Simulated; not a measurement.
# Ni5Te, r2SCAN: a self-consistent calculation at fixed positions

Program: an electronic-structure code (development build), plane waves with its own PAW datasets. The cell is a known structure type with other elements put in, then strained and with its atoms displaced. It was generated, and needn't be a real material.

## Input

Lengths are in Å, energies in eV and positions fractional. Keys for the starting density, mixing and convergence are left out.

```yaml
crystal:
  lattice:
    - [5.043917, 0.145673, -0.120418]
    - [-2.395802, 4.196622, 0.002996]
    - [-0.098895, -0.054256, 4.05392]
  atoms:
    - { symbol: Ni, position: [0.485985, 0.977398, 0.51594] }
    - { symbol: Ni, position: [0.516078, 0.539645, 0.524492] }
    - { symbol: Ni, position: [0.007059, 0.456589, 0.4948] }
    - { symbol: Te, position: [0.998414, 0.997226, 0.014028] }
    - { symbol: Ni, position: [0.309217, 0.637884, 0.997202] }
    - { symbol: Ni, position: [0.66388, 0.267233, 0.00837] }
kpoints:
  mp_grid: { grid: [4, 4, 5], shift: [0.5, 0.5, 0.0] }
magnetization:
  spin_polarized: false
scf:
  occupations: { method: fermi_dirac }
  lower_state_search: "off"
hamiltonian:
  pseudopotentials: { kind: paw }
  xc: r2scan
basis:
  ecutwfc: 500
```

## Result

- Free energy: -36218.6065 eV per cell, -6036.4344 eV per atom (its zero depends on the PAW datasets)
- Energy extrapolated to zero smearing: -36218.4299 eV per cell
- Valence electrons: 106
- k-points at the start of the run: 40
- Spin: not polarised

Electrons near each atom are the smooth valence density's integral over a sphere (radii in Å: Ni 1.38, Te 1.40). The spheres may overlap, only waves up to 11 Å⁻¹ are summed, and the values aren't ionic charges.

| Atom | Electrons |
|---|---|
| Ni 1 | 17.82 |
| Ni 2 | 17.70 |
| Ni 3 | 17.67 |
| Te 4 | 13.96 |
| Ni 5 | 17.75 |
| Ni 6 | 17.69 |

Long-wave Fourier components of the smooth valence density, as its integral over the cell times exp(-iG·r), in electrons:

| h k l | d, Å | Re | Im |
|---|---|---|---|
| 1 0 0 | 4.448 | -17.2 | -1.55 |
| 0 1 0 | 4.263 | -14.5 | -1.55 |
| 1 -1 0 | 4.229 | -22.7 | 12.2 |
| 0 0 1 | 4.050 | -3.59 | 1.83 |
| 1 0 -1 | 3.079 | 10.1 | 4.01 |
| 0 1 -1 | 2.973 | 13.4 | -3.41 |
| 1 -1 -1 | 2.966 | 5.94 | -4.03 |
| 1 0 1 | 2.916 | 11.1 | -4.83 |
| 0 1 1 | 2.900 | 9.74 | -5.62 |
| 1 -1 1 | 2.886 | 4.01 | -2.46 |
| 1 1 0 | 2.538 | 18.5 | -0.37 |
| 2 -1 0 | 2.517 | 20.1 | 1.05 |
| 1 -2 0 | 2.416 | 14.7 | -20.5 |
| 2 0 0 | 2.224 | 26.8 | -3.52 |

This state isn't known to be the ground state.
